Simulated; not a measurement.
# Mn4Ge4Er4, PBE: a self-consistent calculation at fixed positions

Program: an electronic-structure code (development build), plane waves with its own PAW datasets. The cell is strained, with displaced atoms. It was generated, and needn't be a real material.

## Input

Lengths are in Å, energies in eV and positions fractional. Keys for the starting density, mixing and convergence are left out.

```yaml
crystal:
  lattice:
    - [7.172395, 0.05564, 0.024091]
    - [0.03252, 4.141688, -0.013601]
    - [0.02793, -0.026979, 8.333463]
  atoms:
    - { symbol: Mn, position: [0.086577, 0.215377, 0.04633] }
    - { symbol: Mn, position: [0.342915, 0.738125, 0.603284] }
    - { symbol: Mn, position: [0.631933, 0.156989, 0.45745] }
    - { symbol: Mn, position: [0.877877, 0.631147, 0.954428] }
    - { symbol: Ge, position: [0.234073, 0.15513, 0.378753] }
    - { symbol: Ge, position: [0.23122, 0.796513, 0.906245] }
    - { symbol: Ge, position: [0.761783, 0.291459, 0.120811] }
    - { symbol: Ge, position: [0.732269, 0.787608, 0.589522] }
    - { symbol: Er, position: [0.023036, 0.25603, 0.657401] }
    - { symbol: Er, position: [0.508607, 0.747811, 0.146479] }
    - { symbol: Er, position: [0.533955, 0.288775, 0.819208] }
    - { symbol: Er, position: [0.030136, 0.74807, 0.30885] }
kpoints:
  mp_grid: { grid: [3, 4, 2], shift: [0.5, 0.0, 0.0] }
magnetization:
  spin_polarized: false
scf:
  occupations: { method: fermi_dirac }
  lower_state_search: "off"
hamiltonian:
  pseudopotentials: { kind: paw }
  xc: pbe
basis:
  ecutwfc: 420
```

## Result

- Free energy: -81116.7088 eV per cell, -6759.7257 eV per atom (its zero depends on the PAW datasets)
- Energy extrapolated to zero smearing: -81115.4574 eV per cell
- Valence electrons: 204
- k-points at the start of the run: 14
- Spin: not polarised

Electrons near each atom are the smooth valence density's integral over a sphere (radii in Å: Mn 1.40, Ge 1.40, Er 1.40). The spheres may overlap, only waves up to 11 Å⁻¹ are summed, and the values aren't ionic charges.

| Atom | Electrons |
|---|---|
| Mn 1 | 14.55 |
| Mn 2 | 14.21 |
| Mn 3 | 14.55 |
| Mn 4 | 14.65 |
| Ge 5 | 13.19 |
| Ge 6 | 13.14 |
| Ge 7 | 13.38 |
| Ge 8 | 13.40 |
| Er 9 | 20.02 |
| Er 10 | 20.08 |
| Er 11 | 20.04 |
| Er 12 | 20.19 |

Long-wave Fourier components of the smooth valence density, as its integral over the cell times exp(-iG·r), in electrons:

| h k l | d, Å | Re | Im |
|---|---|---|---|
| 0 0 1 | 8.333 | 4.41 | 1.22 |
| 1 0 0 | 7.172 | 7.16 | -0.20 |
| 1 0 1 | 5.454 | 1.52 | -3.45 |
| 1 0 -1 | 5.418 | -0.71 | 11.5 |
| 0 0 2 | 4.167 | 9.48 | -13.1 |
| 0 1 0 | 4.141 | 4.34 | 1.04 |
| 0 1 -1 | 3.718 | -34.7 | 10.5 |
| 0 1 1 | 3.699 | -1.78 | -5.87 |
| 1 0 2 | 3.613 | 21.0 | 11.1 |
| 1 1 0 | 3.611 | 5.92 | -17.4 |
| 1 0 -2 | 3.592 | -14.3 | 4.55 |
| 2 0 0 | 3.586 | 19.6 | -24.1 |
| 1 -1 0 | 3.562 | -13.0 | -5.42 |
| 1 1 -1 | 3.316 | 10.2 | -20.3 |

This state isn't known to be the ground state.
